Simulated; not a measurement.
# C4B4Dy2Au2Al2S4, PBE: a self-consistent calculation at fixed positions

Program: an electronic-structure code (development build), plane waves with its own PAW datasets. The cell is a stack of two films. It was generated, and needn't be a real material.

## Input

Lengths are in Å, energies in eV and positions fractional. Keys for the starting density, mixing and convergence are left out.

```yaml
crystal:
  lattice:
    - [5.657839, -0.09959, 0.089516]
    - [0.09959, -5.690718, -0.029123]
    - [0.145603, 0.04737, 8.897663]
  atoms:
    - { symbol: C, position: [0.479193, 0.223196, 0.289973] }
    - { symbol: C, position: [0.975928, 0.391774, 0.274558] }
    - { symbol: C, position: [0.148159, 0.920496, 0.266677] }
    - { symbol: C, position: [0.659877, 0.725321, 0.281331] }
    - { symbol: B, position: [0.688339, 0.423453, 0.282574] }
    - { symbol: B, position: [0.186721, 0.197225, 0.276116] }
    - { symbol: B, position: [0.945739, 0.695854, 0.274607] }
    - { symbol: B, position: [0.459811, 0.917248, 0.276394] }
    - { symbol: Dy, position: [0.820788, 0.057865, 0.099167] }
    - { symbol: Dy, position: [0.304208, 0.556863, 0.097545] }
    - { symbol: Au, position: [0.451125, 0.951423, 0.74466] }
    - { symbol: Au, position: [0.468221, 0.420543, 0.450948] }
    - { symbol: Al, position: [0.95922, 0.419602, 0.748976] }
    - { symbol: Al, position: [0.9467, 0.951214, 0.446401] }
    - { symbol: S, position: [0.757647, 0.190265, 0.595906] }
    - { symbol: S, position: [0.687479, 0.654606, 0.910101] }
    - { symbol: S, position: [0.14025, 0.694138, 0.586224] }
    - { symbol: S, position: [0.202335, 0.254266, 0.885966] }
kpoints:
  mp_grid: { grid: [3, 3, 2], shift: [0.0, 0.0, 0.0] }
magnetization:
  spin_polarized: false
scf:
  occupations: { method: fermi_dirac }
  lower_state_search: "off"
hamiltonian:
  pseudopotentials: { kind: paw }
  xc: pbe
basis:
  ecutwfc: 420
```

## Result

- Free energy: -53814.9637 eV per cell, -2989.7202 eV per atom (its zero depends on the PAW datasets)
- Energy extrapolated to zero smearing: -53814.1622 eV per cell
- Valence electrons: 136
- k-points at the start of the run: 10
- Spin: not polarised

Electrons near each atom are the smooth valence density's integral over a sphere (radii in Å: C 1.06, B 1.15, Dy 1.40, Au 1.40, Al 1.40, S 1.32). The spheres may overlap, only waves up to 11 Å⁻¹ are summed, and the values aren't ionic charges.

| Atom | Electrons |
|---|---|
| C 1 | 4.38 |
| C 2 | 4.06 |
| C 3 | 4.14 |
| C 4 | 4.11 |
| B 5 | 3.74 |
| B 6 | 3.54 |
| B 7 | 3.36 |
| B 8 | 3.26 |
| Dy 9 | 17.93 |
| Dy 10 | 17.96 |
| Au 11 | 17.74 |
| Au 12 | 18.47 |
| Al 13 | 2.52 |
| Al 14 | 2.82 |
| S 15 | 5.60 |
| S 16 | 5.32 |
| S 17 | 5.43 |
| S 18 | 5.56 |

Long-wave Fourier components of the smooth valence density, as its integral over the cell times exp(-iG·r), in electrons:

| h k l | d, Å | Re | Im |
|---|---|---|---|
| 0 0 1 | 8.894 | 5.56 | -20.7 |
| 0 1 0 | 5.688 | -1.11 | -4.51 |
| 1 0 0 | 5.653 | -23.4 | -6.49 |
| 1 0 1 | 4.843 | 15.9 | -7.75 |
| 0 1 -1 | 4.816 | 14.3 | -9.16 |
| 0 1 1 | 4.767 | 3.44 | 21.8 |
| 1 0 -1 | 4.702 | 8.77 | 10.2 |
| 0 0 2 | 4.447 | -6.88 | -13.7 |
| 1 1 0 | 4.082 | 14.6 | 18.1 |
| 1 -1 0 | 3.941 | 1.08 | 20.2 |
| 1 1 1 | 3.732 | 17.1 | -20.5 |
| 1 1 -1 | 3.689 | -20.6 | 24.8 |
| 1 -1 1 | 3.644 | 7.73 | 9.43 |
| 1 -1 -1 | 3.563 | -9.77 | 46.4 |

This state isn't known to be the ground state.
